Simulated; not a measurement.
# Zr2Si2O8, a composed functional: a self-consistent calculation at fixed positions

Program: an electronic-structure code (development build), plane waves with its own PAW datasets. The cell is a known structure type with other elements put in, then strained and with its atoms displaced. It was generated, and needn't be a real material.

## Input

Lengths are in Å, energies in eV and positions fractional. Keys for the starting density, mixing and convergence are left out.

```yaml
crystal:
  lattice:
    - [-3.117305, 3.211844, 2.885908]
    - [3.202834, -3.190395, 2.956536]
    - [3.170324, 3.243414, -2.862267]
  atoms:
    - { symbol: Zr, position: [0.871432, 0.117186, 0.742365] }
    - { symbol: Zr, position: [0.128906, 0.878677, 0.250105] }
    - { symbol: Si, position: [0.37615, 0.628167, 0.750502] }
    - { symbol: Si, position: [0.631773, 0.372473, 0.242863] }
    - { symbol: O, position: [0.261375, 0.199901, 0.069356] }
    - { symbol: O, position: [0.189739, 0.623822, 0.930223] }
    - { symbol: O, position: [0.62876, 0.197034, 0.436897] }
    - { symbol: O, position: [0.189805, 0.261114, 0.564529] }
    - { symbol: O, position: [0.733492, 0.80012, 0.924835] }
    - { symbol: O, position: [0.797633, 0.738615, 0.435668] }
    - { symbol: O, position: [0.378086, 0.810603, 0.570608] }
    - { symbol: O, position: [0.801642, 0.368919, 0.060448] }
kpoints:
  mp_grid: { grid: [4, 4, 4], shift: [0.5, 0.0, 0.0] }
magnetization:
  spin_polarized: false
scf:
  occupations: { method: gaussian, width: 0.0485 }
  lower_state_search: "off"
hamiltonian:
  pseudopotentials: { kind: paw }
  xc:
    exchange: { pbe: { weight: 1.0, kappa: 0.915, mu: 0.25 } }
    correlation: { pbe: { weight: 1.0, beta: 0.0428 } }
basis:
  ecutwfc: 420
```

## Result

- Free energy: -14306.0043 eV per cell, -1192.1670 eV per atom (its zero depends on the PAW datasets)
- Energy extrapolated to zero smearing: -14306.0043 eV per cell
- Valence electrons: 80
- k-points at the start of the run: 32
- Spin: not polarised

Electrons near each atom are the smooth valence density's integral over a sphere (radii in Å: Zr 1.40, Si 1.40, O 0.95). The spheres may overlap, only waves up to 11 Å⁻¹ are summed, and the values aren't ionic charges.

| Atom | Electrons |
|---|---|
| Zr 1 | 10.57 |
| Zr 2 | 10.41 |
| Si 3 | 8.35 |
| Si 4 | 8.18 |
| O 5 | 5.95 |
| O 6 | 6.00 |
| O 7 | 5.97 |
| O 8 | 5.97 |
| O 9 | 5.99 |
| O 10 | 5.97 |
| O 11 | 5.99 |
| O 12 | 6.04 |

Long-wave Fourier components of the smooth valence density, as the integral over the cell of the density times exp(-iG·r), in electrons:

| h k l | d, Å | Re | Im |
|---|---|---|---|
| 0 0 1 | 4.572 | -0.47 | 0.72 |
| 1 -1 0 | 4.497 | 0.21 | 0.49 |
| 0 1 0 | 4.369 | 7.98 | -0.10 |
| 1 0 0 | 4.346 | 7.18 | 0.44 |
| 0 1 -1 | 4.316 | -7.67 | -0.06 |
| 1 0 -1 | 4.244 | 8.22 | -0.45 |
| 1 -1 1 | 3.227 | -21.3 | -0.72 |
| 1 -1 -1 | 3.185 | 20.6 | -0.44 |
| 1 1 -1 | 2.920 | 0.53 | 0.58 |
| 1 0 1 | 2.617 | 3.23 | -0.31 |
| 0 1 1 | 2.610 | -5.18 | 0.10 |
| 1 -2 0 | 2.576 | 4.13 | -0.01 |
| 0 1 -2 | 2.576 | 3.86 | -0.18 |
| 1 -2 1 | 2.576 | 3.80 | 0.34 |

This state isn't known to be the ground state.
